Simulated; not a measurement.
# Pb2O4ISm, PBE: a self-consistent calculation at fixed positions

Program: an electronic-structure code (development build), plane waves with its own PAW datasets. The cell is disordered. It was generated, and needn't be a real material.

## Input

Lengths are in Å, energies in eV and positions fractional. Keys for the starting density, mixing and convergence are left out.

```yaml
crystal:
  lattice:
    - [5.015189, 0.026438, 0.607201]
    - [-0.224229, 5.079477, -0.152422]
    - [0.379629, -0.028854, 6.472194]
  atoms:
    - { symbol: Pb, position: [0.264967, 0.351597, 0.596743] }
    - { symbol: Pb, position: [0.739838, 0.590393, 0.786994] }
    - { symbol: O, position: [0.627651, 0.149893, 0.927664] }
    - { symbol: O, position: [0.016119, 0.570653, 0.191678] }
    - { symbol: O, position: [0.798576, 0.045452, 0.640423] }
    - { symbol: O, position: [0.327951, 0.405082, 0.02033] }
    - { symbol: I, position: [0.238172, 0.878821, 0.854221] }
    - { symbol: Sm, position: [0.524854, 0.842897, 0.285861] }
kpoints:
  mp_grid: { grid: [4, 4, 3], shift: [0.0, 0.0, 0.0] }
magnetization:
  spin_polarized: false
scf:
  occupations: { method: fermi_dirac }
  lower_state_search: "off"
hamiltonian:
  pseudopotentials: { kind: paw }
  xc: pbe
basis:
  ecutwfc: 420
```

## Result

- Free energy: -41825.2244 eV per cell, -5228.1531 eV per atom (its zero depends on the PAW datasets)
- Energy extrapolated to zero smearing: -41824.7587 eV per cell
- Valence electrons: 85
- k-points at the start of the run: 26
- Spin: not polarised

Electrons near each atom are the smooth valence density's integral over a sphere (radii in Å: Pb 1.40, O 0.95, I 1.40, Sm 1.40). The spheres may overlap, only waves up to 11 Å⁻¹ are summed, and the values aren't ionic charges.

| Atom | Electrons |
|---|---|
| Pb 1 | 11.97 |
| Pb 2 | 12.01 |
| O 3 | 5.40 |
| O 4 | 5.34 |
| O 5 | 5.39 |
| O 6 | 5.34 |
| I 7 | 15.11 |
| Sm 8 | 13.52 |

Long-wave Fourier components of the smooth valence density, as its integral over the cell times exp(-iG·r), in electrons:

| h k l | d, Å | Re | Im |
|---|---|---|---|
| 0 0 1 | 6.377 | 8.19 | 17.8 |
| 0 1 0 | 5.080 | 0.13 | 10.3 |
| 1 0 0 | 4.968 | -11.8 | -7.90 |
| 1 0 1 | 4.305 | 0.17 | 3.10 |
| 0 1 -1 | 4.033 | -5.34 | 5.46 |
| 0 1 1 | 3.917 | 6.51 | 6.04 |
| 1 0 -1 | 3.621 | -2.20 | -7.14 |
| 1 -1 0 | 3.618 | -3.96 | 2.56 |
| 1 1 0 | 3.489 | -9.77 | -0.71 |
| 1 -1 1 | 3.371 | 4.97 | -5.35 |
| 1 1 1 | 3.204 | 8.01 | 9.44 |
| 0 0 2 | 3.188 | -12.3 | 5.02 |
| 1 -1 -1 | 2.962 | -21.9 | -20.7 |
| 1 1 -1 | 2.936 | 6.18 | -12.3 |

This state isn't known to be the ground state.
